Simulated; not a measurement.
# Br4In2, a composed functional: a self-consistent calculation at fixed positions

Program: an electronic-structure code (development build), plane waves with its own PAW datasets. The cell is a known structure type with other elements put in, at an estimated volume. It was generated, and needn't be a real material.

## Input

Lengths are in Å, energies in eV and positions fractional. Keys for the starting density, mixing and convergence are left out.

```yaml
crystal:
  lattice:
    - [0.0, 0.0, 5.970009]
    - [6.036254, 0.0, 0.0]
    - [3.018127, 5.600524, -2.985005]
  atoms:
    - { symbol: Br, position: [0.11171, 0.09529, 0.22342] }
    - { symbol: Br, position: [0.88829, 0.90471, 0.77658] }
    - { symbol: Br, position: [0.38829, 0.31871, 0.77658] }
    - { symbol: Br, position: [0.61171, 0.68129, 0.22342] }
    - { symbol: In, position: [0.25, 0.0, 0.0] }
    - { symbol: In, position: [0.75, 0.0, 0.0] }
kpoints:
  mp_grid: { grid: [2, 2, 2], shift: [0, 0, 0] }
magnetization:
  spin_polarized: false
scf:
  occupations: { method: fermi_dirac, width: 0.0156 }
hamiltonian:
  pseudopotentials: { kind: paw }
  xc: { preset: r2scan0, exx: 0.265 }
basis:
  ecutwfc: 500
```

## Result

The hybrid ran on the mesh above. Its free energy and density were then corrected to a 4×4×3 mesh, by adding the change that an r2SCAN run showed between the two meshes.

- Free energy: -22387.4504 eV per cell, -3731.2417 eV per atom (its zero depends on the PAW datasets)
- Valence electrons: 54
- k-points at the start of the run: 5
- Spin: not polarised

Electrons near each atom are the smooth valence density's integral over a sphere (radii in Å: Br 1.40, In 1.40). The spheres may overlap, only waves up to 11 Å⁻¹ are summed, and the values aren't ionic charges.

| Atom | Electrons |
|---|---|
| Br 1 | 6.41 |
| Br 2 | 6.41 |
| Br 3 | 6.41 |
| Br 4 | 6.41 |
| In 5 | 12.19 |
| In 6 | 12.19 |

Long-wave Fourier components of the smooth valence density, as the integral over the cell of the density times exp(-iG·r), in electrons:

| h k l | d, Å | Re | Im |
|---|---|---|---|
| 0 0 1 | 5.601 | 24.9 | 0.00 |
| 0 1 0 | 5.314 | 25.3 | 0.00 |
| 0 1 1 | 5.314 | 25.3 | 0.00 |
| 1 -1 0 | 3.383 | 13.2 | 0.00 |
| 1 1 1 | 3.383 | -13.2 | 0.00 |
| 1 1 -1 | 3.383 | 13.2 | 0.00 |
| 1 -1 -2 | 3.383 | -13.2 | 0.00 |
| 0 1 2 | 3.175 | 14.1 | 0.00 |
| 0 1 -1 | 3.175 | 14.1 | 0.00 |
| 0 2 1 | 3.018 | 5.53 | 0.00 |
| 2 0 -1 | 2.985 | -3.62 | 0.00 |
| 0 0 2 | 2.800 | 5.07 | 0.00 |
| 0 2 0 | 2.657 | 12.2 | 0.00 |
| 0 2 2 | 2.657 | 12.2 | 0.00 |

This state isn't known to be the ground state.
